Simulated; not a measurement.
# RhMn3NCdWF6, a composed functional: a self-consistent calculation at fixed positions

Program: an electronic-structure code (development build), plane waves with its own PAW datasets. The cell is a stack of two films. It was generated, and needn't be a real material.

## Input

Lengths are in Å, energies in eV and positions fractional. Keys for the starting density, mixing and convergence are left out.

```yaml
crystal:
  lattice:
    - [5.487783, 0.071045, -0.07169]
    - [2.805418, 4.792938, -0.045164]
    - [-0.095979, -0.014407, 7.236571]
  atoms:
    - { symbol: Rh, position: [0.947137, 0.957577, 0.24891] }
    - { symbol: Mn, position: [0.946618, 0.46866, 0.258938] }
    - { symbol: Mn, position: [0.437649, 0.455647, 0.246466] }
    - { symbol: Mn, position: [0.443978, 0.971252, 0.25606] }
    - { symbol: "N", position: [0.618714, 0.630749, 0.082926] }
    - { symbol: Cd, position: [0.693269, 0.486417, 0.615461] }
    - { symbol: W, position: [0.044751, 0.823374, 0.921679] }
    - { symbol: F, position: [0.319155, 0.556057, 0.786149] }
    - { symbol: F, position: [0.020099, 0.116036, 0.789368] }
    - { symbol: F, position: [0.733059, 0.824475, 0.773115] }
    - { symbol: F, position: [0.074115, 0.44283, 0.455439] }
    - { symbol: F, position: [0.363665, 0.871221, 0.439923] }
    - { symbol: F, position: [0.645975, 0.176646, 0.440604] }
kpoints:
  mp_grid: { grid: [4, 4, 3], shift: [0.0, 0.0, 0.0] }
magnetization:
  spin_polarized: false
scf:
  occupations: { method: fermi_dirac }
  lower_state_search: "off"
hamiltonian:
  pseudopotentials: { kind: paw }
  xc:
    exchange: { pbe: { weight: 1.0, kappa: 0.981, mu: 0.1295 } }
    correlation: lda
basis:
  ecutwfc: 420
```

## Result

- Free energy: -41871.7639 eV per cell, -3220.9049 eV per atom (its zero depends on the PAW datasets)
- Energy extrapolated to zero smearing: -41871.4804 eV per cell
- Valence electrons: 143
- k-points at the start of the run: 26
- Spin: not polarised

Electrons near each atom are the smooth valence density's integral over a sphere (radii in Å: Rh 1.40, Mn 1.40, N 1.02, Cd 1.40, W 1.40, F 0.96). The spheres may overlap, only waves up to 11 Å⁻¹ are summed, and the values aren't ionic charges.

| Atom | Electrons |
|---|---|
| Rh 1 | 16.40 |
| Mn 2 | 16.17 |
| Mn 3 | 14.57 |
| Mn 4 | 15.64 |
| N 5 | 4.65 |
| Cd 6 | 18.63 |
| W 7 | 13.01 |
| F 8 | 6.84 |
| F 9 | 6.79 |
| F 10 | 6.71 |
| F 11 | 6.95 |
| F 12 | 6.88 |
| F 13 | 6.77 |

Long-wave Fourier components of the smooth valence density, as its integral over the cell times exp(-iG·r), in electrons:

| h k l | d, Å | Re | Im |
|---|---|---|---|
| 0 0 1 | 7.235 | -14.4 | -28.9 |
| 1 1 0 | 4.806 | 13.5 | -6.86 |
| 0 1 0 | 4.756 | -10.7 | 11.3 |
| 1 0 0 | 4.699 | 3.04 | 12.3 |
| 1 1 -1 | 4.049 | 0.92 | 3.36 |
| 0 1 -1 | 3.981 | 18.2 | 21.4 |
| 1 0 -1 | 3.979 | 20.0 | -13.8 |
| 0 1 1 | 3.968 | 6.22 | 6.82 |
| 1 1 1 | 3.958 | 10.5 | 24.6 |
| 1 0 1 | 3.904 | 3.41 | -4.43 |
| 0 0 2 | 3.617 | -40.5 | 8.10 |
| 1 1 -2 | 2.925 | 17.8 | -0.81 |
| 1 0 -2 | 2.896 | -19.0 | -11.7 |
| 0 1 -2 | 2.884 | 0.64 | -19.7 |

This state isn't known to be the ground state.
